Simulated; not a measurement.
# TbIrO6Ba2, r2SCAN: a self-consistent calculation at fixed positions

Program: an electronic-structure code (development build), plane waves with its own PAW datasets. The cell is strained, with displaced atoms. It was generated, and needn't be a real material.

## Input

Lengths are in Å, energies in eV and positions fractional. Keys for the starting density, mixing and convergence are left out.

```yaml
crystal:
  lattice:
    - [-0.000323, 4.215984, 4.217008]
    - [4.20816, 0.004497, 4.212188]
    - [4.211332, 4.214335, 0.001326]
  atoms:
    - { symbol: Tb, position: [0.480862, 0.486862, 0.524282] }
    - { symbol: Ir, position: [0.989022, 0.999559, 0.009923] }
    - { symbol: O, position: [0.766088, 0.217239, 0.248577] }
    - { symbol: O, position: [0.221083, 0.769393, 0.232596] }
    - { symbol: O, position: [0.237155, 0.752645, 0.775841] }
    - { symbol: O, position: [0.773979, 0.233784, 0.765385] }
    - { symbol: O, position: [0.220081, 0.232858, 0.757411] }
    - { symbol: O, position: [0.768889, 0.753239, 0.240665] }
    - { symbol: Ba, position: [0.236391, 0.249893, 0.270498] }
    - { symbol: Ba, position: [0.756183, 0.760884, 0.7404] }
kpoints:
  mp_grid: { grid: [4, 4, 4], shift: [0.0, 0.5, 0.5] }
magnetization:
  spin_polarized: false
scf:
  occupations: { method: fermi_dirac }
  lower_state_search: standard
hamiltonian:
  pseudopotentials: { kind: paw }
  xc: r2scan
basis:
  ecutwfc: 500
```

## Result

- Free energy: -37250.0969 eV per cell, -3725.0097 eV per atom (its zero depends on the PAW datasets)
- Energy extrapolated to zero smearing: -37249.9745 eV per cell
- Valence electrons: 92
- k-points at the start of the run: 32
- Spin: not polarised

Electrons near each atom are the smooth valence density's integral over a sphere (radii in Å: Tb 1.40, Ir 1.40, O 0.95, Ba 1.40). The spheres may overlap, only waves up to 11 Å⁻¹ are summed, and the values aren't ionic charges.

| Atom | Electrons |
|---|---|
| Tb 1 | 17.00 |
| Ir 2 | 16.75 |
| O 3 | 5.73 |
| O 4 | 5.73 |
| O 5 | 5.71 |
| O 6 | 5.73 |
| O 7 | 5.74 |
| O 8 | 5.70 |
| Ba 9 | 7.35 |
| Ba 10 | 7.35 |

Long-wave Fourier components of the smooth valence density, as the integral over the cell of the density times exp(-iG·r), in electrons:

| h k l | d, Å | Re | Im |
|---|---|---|---|
| 1 0 0 | 4.867 | 3.55 | -0.81 |
| 1 1 1 | 4.866 | 2.87 | -0.42 |
| 0 0 1 | 4.864 | -0.21 | 1.45 |
| 0 1 0 | 4.859 | 1.81 | -1.06 |
| 1 1 0 | 4.214 | 26.2 | 4.02 |
| 1 0 1 | 4.213 | 26.6 | -0.97 |
| 0 1 1 | 4.210 | 26.4 | -0.68 |
| 2 1 1 | 2.982 | 19.6 | 1.29 |
| 1 0 -1 | 2.979 | 18.5 | 4.00 |
| 1 1 2 | 2.979 | 19.1 | -0.95 |
| 0 1 -1 | 2.977 | 18.6 | 4.67 |
| 1 2 1 | 2.977 | 19.2 | -0.90 |
| 1 -1 0 | 2.977 | 19.3 | 2.09 |
| 2 1 0 | 2.542 | -2.82 | -2.30 |

This state isn't known to be the ground state. Spin polarisation was switched off, and a magnetic state may lie much lower.
